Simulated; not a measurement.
# K3NaSe2O8, PBE: a self-consistent calculation at fixed positions

Program: an electronic-structure code (development build), plane waves with its own PAW datasets. The cell is a known structure type with other elements put in, at an estimated volume. It was generated, and needn't be a real material.

## Input

Lengths are in Å, energies in eV and positions fractional. Keys for the starting density, mixing and convergence are left out.

```yaml
crystal:
  lattice:
    - [2.842771, 4.923822, 0.0]
    - [-2.842771, 4.923822, 0.0]
    - [0.0, 0.0, 7.316002]
  atoms:
    - { symbol: K, position: [0.0, 0.0, 0.0] }
    - { symbol: Na, position: [0.0, 0.0, 0.5] }
    - { symbol: K, position: [0.66667, 0.66666, 0.6831] }
    - { symbol: K, position: [0.33333, 0.33334, 0.3169] }
    - { symbol: Se, position: [0.66667, 0.66666, 0.2338] }
    - { symbol: Se, position: [0.33333, 0.33334, 0.7662] }
    - { symbol: O, position: [0.66667, 0.66666, 0.0316] }
    - { symbol: O, position: [0.33333, 0.33334, 0.9684] }
    - { symbol: O, position: [0.8073, 0.3854, 0.3018] }
    - { symbol: O, position: [0.8073, 0.8073, 0.3018] }
    - { symbol: O, position: [0.3854, 0.8073, 0.3018] }
    - { symbol: O, position: [0.1927, 0.6146, 0.6982] }
    - { symbol: O, position: [0.6146, 0.1927, 0.6982] }
    - { symbol: O, position: [0.1927, 0.1927, 0.6982] }
kpoints:
  mp_grid: { grid: [4, 4, 3], shift: [0.0, 0.0, 0.0] }
magnetization:
  spin_polarized: false
scf:
  occupations: { method: fermi_dirac }
  lower_state_search: "off"
hamiltonian:
  pseudopotentials: { kind: paw }
  xc: pbe
basis:
  ecutwfc: 420
```

## Result

- Free energy: -21568.5512 eV per cell, -1540.6108 eV per atom (its zero depends on the PAW datasets)
- Energy extrapolated to zero smearing: -21568.5512 eV per cell
- Valence electrons: 116
- k-points at the start of the run: 9
- Spin: not polarised

Electrons near each atom are the smooth valence density's integral over a sphere (radii in Å: K 1.40, Na 1.40, Se 1.40, O 0.95). The spheres may overlap, only waves up to 11 Å⁻¹ are summed, and the values aren't ionic charges.

| Atom | Electrons |
|---|---|
| K 1 | 7.82 |
| Na 2 | 8.34 |
| K 3 | 7.87 |
| K 4 | 7.87 |
| Se 5 | 21.87 |
| Se 6 | 21.87 |
| O 7 | 6.11 |
| O 8 | 6.11 |
| O 9 | 6.15 |
| O 10 | 6.15 |
| O 11 | 6.15 |
| O 12 | 6.15 |
| O 13 | 6.15 |
| O 14 | 6.15 |

Long-wave Fourier components of the smooth valence density, as its integral over the cell times exp(-iG·r), in electrons:

| h k l | d, Å | Re | Im |
|---|---|---|---|
| 0 0 1 | 7.316 | -3.64 | 0.00 |
| 1 0 0 | 4.924 | -11.4 | 0.00 |
| 0 1 0 | 4.924 | -11.4 | 0.00 |
| 1 1 0 | 4.924 | -11.4 | 0.00 |
| 1 0 1 | 4.085 | 20.3 | 0.00 |
| 1 0 -1 | 4.085 | -29.8 | 0.00 |
| 0 1 1 | 4.085 | 20.3 | 0.00 |
| 0 1 -1 | 4.085 | -29.8 | 0.00 |
| 1 1 1 | 4.085 | -29.8 | 0.00 |
| 1 1 -1 | 4.085 | 20.3 | 0.00 |
| 0 0 2 | 3.658 | -32.4 | 0.00 |
| 0 1 2 | 2.936 | 27.6 | 0.00 |
| 0 1 -2 | 2.936 | 14.7 | 0.00 |
| 1 0 2 | 2.936 | 27.6 | 0.00 |

This state isn't known to be the ground state.
